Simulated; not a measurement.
# Se6Pt4, a composed functional: a self-consistent calculation at fixed positions

Program: an electronic-structure code (development build), plane waves with its own PAW datasets. The cell is a known structure type with other elements put in, at an estimated volume, with no exact symmetry. It was generated, and needn't be a real material.

## Input

Lengths are in Å, energies in eV and positions fractional. Keys for the starting density, mixing and convergence are left out.

```yaml
crystal:
  lattice:
    - [-0.03694578, 7.17982814, 0.14542117]
    - [6.04953699, -3.6219739, -0.14434474]
    - [3.98160376, -0.15619248, -6.40096357]
  atoms:
    - { symbol: Se, position: [0.752687, 0.344661, 0.997991] }
    - { symbol: Se, position: [0.58007, 0.313483, 0.521269] }
    - { symbol: Se, position: [0.108994, 0.019719, 0.986628] }
    - { symbol: Se, position: [0.927344, 0.995971, 0.494686] }
    - { symbol: Se, position: [0.40569, 0.645195, 0.010903] }
    - { symbol: Se, position: [0.239826, 0.649115, 0.50686] }
    - { symbol: Pt, position: [0.452075, 0.067501, 0.894876] }
    - { symbol: Pt, position: [0.613638, 0.064781, 0.380888] }
    - { symbol: Pt, position: [0.115312, 0.422003, 0.854928] }
    - { symbol: Pt, position: [0.303196, 0.405753, 0.383117] }
kpoints:
  mp_grid: { grid: [3, 4, 3], shift: [0.0, 0.5, 0.5] }
magnetization:
  spin_polarized: false
scf:
  occupations: { method: fermi_dirac }
  lower_state_search: "off"
hamiltonian:
  pseudopotentials: { kind: paw }
  xc: { exchange: r2scan, correlation: pbe }
basis:
  ecutwfc: 500
```

## Result

- Free energy: -83002.8079 eV per cell, -8300.2808 eV per atom (its zero depends on the PAW datasets)
- Energy extrapolated to zero smearing: -83002.6495 eV per cell
- Valence electrons: 168
- k-points at the start of the run: 18
- Spin: not polarised

Electrons near each atom are the smooth valence density's integral over a sphere (radii in Å: Se 1.40, Pt 1.40). The spheres may overlap, only waves up to 11 Å⁻¹ are summed, and the values aren't ionic charges.

| Atom | Electrons |
|---|---|
| Se 1 | 15.06 |
| Se 2 | 15.11 |
| Se 3 | 14.98 |
| Se 4 | 14.86 |
| Se 5 | 15.10 |
| Se 6 | 15.28 |
| Pt 7 | 17.02 |
| Pt 8 | 16.90 |
| Pt 9 | 17.08 |
| Pt 10 | 16.99 |

Long-wave Fourier components of the smooth valence density, as its integral over the cell times exp(-iG·r), in electrons:

| h k l | d, Å | Re | Im |
|---|---|---|---|
| 0 0 1 | 6.349 | -1.10 | 3.32 |
| 1 0 0 | 5.899 | -19.3 | -23.2 |
| 1 -1 0 | 5.826 | -18.7 | 16.6 |
| 0 1 1 | 5.759 | 0.98 | -2.81 |
| 1 -1 -1 | 5.287 | -16.5 | -0.37 |
| 1 0 1 | 5.085 | 13.2 | 2.92 |
| 0 1 0 | 5.083 | -0.29 | -30.7 |
| 1 0 -1 | 3.823 | -1.82 | -16.1 |
| 0 1 2 | 3.747 | 26.3 | 3.48 |
| 1 -1 1 | 3.707 | -1.11 | -16.7 |
| 2 -1 0 | 3.587 | 57.6 | -2.46 |
| 1 -2 -1 | 3.523 | -4.26 | -58.9 |
| 1 1 1 | 3.492 | 1.32 | -62.9 |
| 1 -1 -2 | 3.302 | 12.9 | 6.35 |

This state isn't known to be the ground state.
